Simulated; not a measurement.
# C2K2, a composed functional: a self-consistent calculation at fixed positions

Program: an electronic-structure code (development build), plane waves with its own PAW datasets. The cell matches entry 1537192 of the Crystallography Open Database, at 1.035 times its volume per atom.

## Input

Lengths are in Å, energies in eV and positions fractional. Keys for the starting density, mixing and convergence are left out.

```yaml
crystal:
  lattice:
    - [0.0, 4.25867, 0.0]
    - [4.056358, -2.129335, 0.0]
    - [2.762016, 2.129335, -8.01156]
  atoms:
    - { symbol: C, position: [0.5, 0.75, 0.75] }
    - { symbol: C, position: [0.5, 0.25, 0.25] }
    - { symbol: K, position: [0.0, 0.0, 0.0] }
    - { symbol: K, position: [0.0, 0.5, 0.5] }
kpoints:
  mp_grid: { grid: [3, 3, 1], shift: [0, 0, 0] }
magnetization:
  spin_polarized: false
scf:
  occupations: { method: fermi_dirac }
hamiltonian:
  pseudopotentials: { kind: paw }
  xc: { exchange: pbe, correlation: pbe, exx: { coeff: 0.144 } }
basis:
  ecutwfc: 420
```

## Result

The hybrid ran on the mesh above. Its free energy and density were then corrected to a 5×5×3 mesh, by adding the change that a PBE run showed between the two meshes.

- Free energy: -3565.9222 eV per cell, -891.4806 eV per atom (its zero depends on the PAW datasets)
- Valence electrons: 26
- k-points at the start of the run: 5
- Spin: not polarised

Electrons near each atom are the smooth valence density's integral over a sphere (radii in Å: C 1.06, K 1.40). The spheres may overlap, only waves up to 11 Å⁻¹ are summed, and the values aren't ionic charges.

| Atom | Electrons |
|---|---|
| C 1 | 3.00 |
| C 2 | 3.00 |
| K 3 | 7.81 |
| K 4 | 7.81 |

Long-wave Fourier components of the smooth valence density, as its integral over the cell times exp(-iG·r), in electrons:

| h k l | d, Å | Re | Im |
|---|---|---|---|
| 0 0 2 | 4.006 | 6.55 | 0.00 |
| 0 1 1 | 4.004 | 6.63 | 0.00 |
| 1 0 0 | 3.506 | 6.31 | 0.00 |
| 1 -1 1 | 3.506 | 6.27 | 0.00 |
| 1 0 2 | 3.310 | 15.9 | 0.00 |
| 1 -1 -1 | 3.310 | 15.8 | 0.00 |
| 0 1 -1 | 3.089 | 14.7 | 0.00 |
| 0 1 3 | 2.630 | 12.4 | 0.00 |
| 1 0 -2 | 2.259 | 9.93 | 0.00 |
| 1 -1 3 | 2.259 | 10.0 | 0.00 |
| 1 1 1 | 2.258 | 9.91 | 0.00 |
| 1 -2 0 | 2.258 | 9.90 | 0.00 |
| 2 -1 1 | 2.129 | 9.09 | 0.00 |
| 1 0 4 | 2.104 | 4.13 | 0.00 |

A later search on this cell and these settings reached a state 21 meV per atom lower, so the state above isn't the ground state.
